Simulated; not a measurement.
# As4Cu2Dy2, PBE +U: a self-consistent calculation at fixed positions

Program: an electronic-structure code (development build), plane waves with its own PAW datasets. The cell is a known structure type with other elements put in, then strained and with its atoms displaced. It was generated, and needn't be a real material.

## Input

Lengths are in Å, energies in eV and positions fractional. Keys for the starting density, mixing and convergence are left out.

```yaml
crystal:
  lattice:
    - [3.737481, -0.059454, -0.02036]
    - [-0.059454, 3.80393, -0.02635]
    - [-0.051646, -0.066841, 9.623253]
  atoms:
    - { symbol: As, position: [0.768048, 0.235394, 0.002372] }
    - { symbol: As, position: [0.250792, 0.761206, 0.008864] }
    - { symbol: As, position: [0.248885, 0.254223, 0.663817] }
    - { symbol: As, position: [0.74984, 0.762062, 0.337571] }
    - { symbol: Cu, position: [0.761488, 0.260773, 0.498915] }
    - { symbol: Cu, position: [0.245855, 0.778412, 0.492674] }
    - { symbol: Dy, position: [0.243983, 0.254731, 0.234022] }
    - { symbol: Dy, position: [0.746347, 0.760074, 0.763525] }
kpoints:
  mp_grid: { grid: [5, 5, 2], shift: [0.0, 0.0, 0.0] }
magnetization:
  spin_polarized: true
scf:
  occupations: { method: cold, width: 0.0528 }
hamiltonian:
  pseudopotentials: { kind: paw }
  xc: pbe
  hubbard:
    projectors: all-electron-ortho-atomic
    sites:
      - { species: Cu, l: d, u_eff: 4.14 }
      - { species: Dy, l: f, u_eff: 5.21 }
basis:
  ecutwfc: 420
```

## Result

- Free energy: -53889.1456 eV per cell, -6736.1432 eV per atom (its zero depends on the PAW datasets)
- Energy extrapolated to zero smearing: -53889.1450 eV per cell
- Valence electrons: 138
- k-points at the start of the run: 26
- Spin: collinear
- Total spin moment of the cell: about 10.0 μB

Electrons near each atom are the smooth valence density's integral over a sphere (radii in Å: As 1.40, Cu 1.40, Dy 1.40). The spheres may overlap, only waves up to 11 Å⁻¹ are summed, and the values aren't ionic charges. The spin moments are the program's own, from other spheres that don't overlap.

| Atom | Electrons | Spin moment, μB |
|---|---|---|
| As 1 | 14.25 | -0.03 |
| As 2 | 14.25 | -0.03 |
| As 3 | 14.43 | -0.02 |
| As 4 | 14.47 | -0.02 |
| Cu 5 | 18.95 | -0.01 |
| Cu 6 | 18.97 | -0.01 |
| Dy 7 | 17.97 | 5.00 |
| Dy 8 | 17.91 | 5.00 |

Long-wave Fourier components of the smooth valence density, as its integral over the cell times exp(-iG·r), in electrons:

| h k l | d, Å | Re | Im |
|---|---|---|---|
| 0 0 1 | 9.622 | -19.6 | -1.90 |
| 0 0 2 | 4.811 | 15.5 | -0.38 |
| 0 1 0 | 3.802 | 4.69 | -0.28 |
| 1 0 0 | 3.736 | 3.08 | -0.13 |
| 0 1 -1 | 3.553 | 7.48 | -0.20 |
| 0 1 1 | 3.519 | -7.76 | 0.07 |
| 1 0 -1 | 3.496 | 9.32 | 0.47 |
| 1 0 1 | 3.470 | -9.95 | -1.15 |
| 0 0 3 | 3.207 | 4.59 | -5.03 |
| 0 1 -2 | 3.004 | 25.4 | -1.43 |
| 1 0 -2 | 2.967 | 24.3 | 0.30 |
| 0 1 2 | 2.963 | -20.0 | 1.06 |
| 1 0 2 | 2.935 | -19.5 | -0.09 |
| 1 -1 0 | 2.708 | -4.35 | 1.35 |

This state isn't known to be the ground state. An open f shell has many self-consistent states, and a run often ends in a higher one.
